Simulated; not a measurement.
# Li4B4H16, r2SCAN: a self-consistent calculation at fixed positions

Program: an electronic-structure code (development build), plane waves with its own PAW datasets. The cell is strained, with displaced atoms. It was generated, and needn't be a real material.

## Input

Lengths are in Å, energies in eV and positions fractional. Keys for the starting density, mixing and convergence are left out.

```yaml
crystal:
  lattice:
    - [6.467144, 3.813652, 0.072419]
    - [-2.168761, 3.836249, 0.082373]
    - [-0.008101, 0.150156, 7.1329]
  atoms:
    - { symbol: Li, position: [0.164974, 0.499067, 0.998508] }
    - { symbol: Li, position: [0.666801, 0.99616, 0.000133] }
    - { symbol: Li, position: [0.333708, 0.995667, 0.499176] }
    - { symbol: Li, position: [0.833642, 0.490737, 0.504396] }
    - { symbol: B, position: [0.16646, 0.499272, 0.573375] }
    - { symbol: B, position: [0.657473, 0.007296, 0.574372] }
    - { symbol: B, position: [0.332023, 0.991125, 0.070899] }
    - { symbol: B, position: [0.837801, 0.506291, 0.07251] }
    - { symbol: H, position: [0.163939, 0.508164, 0.427443] }
    - { symbol: H, position: [0.6653, 0.006, 0.415592] }
    - { symbol: H, position: [0.331482, 0.000968, 0.914136] }
    - { symbol: H, position: [0.836685, 0.485987, 0.920102] }
    - { symbol: H, position: [0.101056, 0.312514, 0.628292] }
    - { symbol: H, position: [0.605095, 0.800584, 0.629163] }
    - { symbol: H, position: [0.400018, 0.803642, 0.119146] }
    - { symbol: H, position: [0.889638, 0.30055, 0.120177] }
    - { symbol: H, position: [0.295763, 0.499391, 0.629989] }
    - { symbol: H, position: [0.800292, 0.99377, 0.633159] }
    - { symbol: H, position: [0.407556, 0.188387, 0.121955] }
    - { symbol: H, position: [0.894893, 0.69873, 0.123037] }
    - { symbol: H, position: [0.100548, 0.695615, 0.625039] }
    - { symbol: H, position: [0.604835, 0.204413, 0.625734] }
    - { symbol: H, position: [0.196192, 0.003509, 0.127023] }
    - { symbol: H, position: [0.698871, 0.496286, 0.122043] }
kpoints:
  mp_grid: { grid: [3, 4, 3], shift: [0.5, 0.0, 0.0] }
magnetization:
  spin_polarized: false
scf:
  occupations: { method: fermi_dirac }
  lower_state_search: "off"
hamiltonian:
  pseudopotentials: { kind: paw }
  xc: r2scan
basis:
  ecutwfc: 500
```

## Result

- Free energy: -1703.8770 eV per cell, -70.9949 eV per atom (its zero depends on the PAW datasets)
- Energy extrapolated to zero smearing: -1703.8770 eV per cell
- Valence electrons: 40
- k-points at the start of the run: 19
- Spin: not polarised

Electrons near each atom are the smooth valence density's integral over a sphere (radii in Å: Li 1.40, B 1.15, H 0.66). The spheres may overlap, only waves up to 11 Å⁻¹ are summed, and the values aren't ionic charges.

| Atom | Electrons |
|---|---|
| Li 1 | 2.28 |
| Li 2 | 2.28 |
| Li 3 | 2.28 |
| Li 4 | 2.28 |
| B 5 | 4.44 |
| B 6 | 4.22 |
| B 7 | 4.25 |
| B 8 | 4.36 |
| H 9 | 0.92 |
| H 10 | 0.83 |
| H 11 | 0.85 |
| H 12 | 0.87 |
| H 13 | 0.93 |
| H 14 | 0.90 |
| H 15 | 0.95 |
| H 16 | 0.93 |
| H 17 | 0.90 |
| H 18 | 0.82 |
| H 19 | 0.85 |
| H 20 | 0.92 |
| H 21 | 0.90 |
| H 22 | 0.94 |
| H 23 | 0.87 |
| H 24 | 0.87 |

Long-wave Fourier components of the smooth valence density, as its integral over the cell times exp(-iG·r), in electrons:

| h k l | d, Å | Re | Im |
|---|---|---|---|
| 0 0 1 | 7.128 | 0.17 | 0.36 |
| 1 0 1 | 5.218 | 0.19 | 0.22 |
| 1 0 -1 | 5.121 | -0.02 | 0.13 |
| 0 1 0 | 4.404 | -0.08 | 0.02 |
| 1 1 0 | 3.828 | -10.2 | -0.06 |
| 0 1 1 | 3.810 | 0.25 | 0.07 |
| 1 -1 0 | 3.769 | -10.8 | 0.01 |
| 2 0 0 | 3.753 | -9.88 | -0.18 |
| 0 1 -1 | 3.686 | 0.02 | 0.45 |
| 0 0 2 | 3.564 | 14.0 | -13.1 |
| 1 1 1 | 3.433 | -4.51 | -4.80 |
| 1 -1 -1 | 3.364 | 4.58 | -4.21 |
| 2 0 1 | 3.347 | 4.16 | 4.45 |
| 1 1 -1 | 3.315 | 4.08 | -4.20 |

This state isn't known to be the ground state.
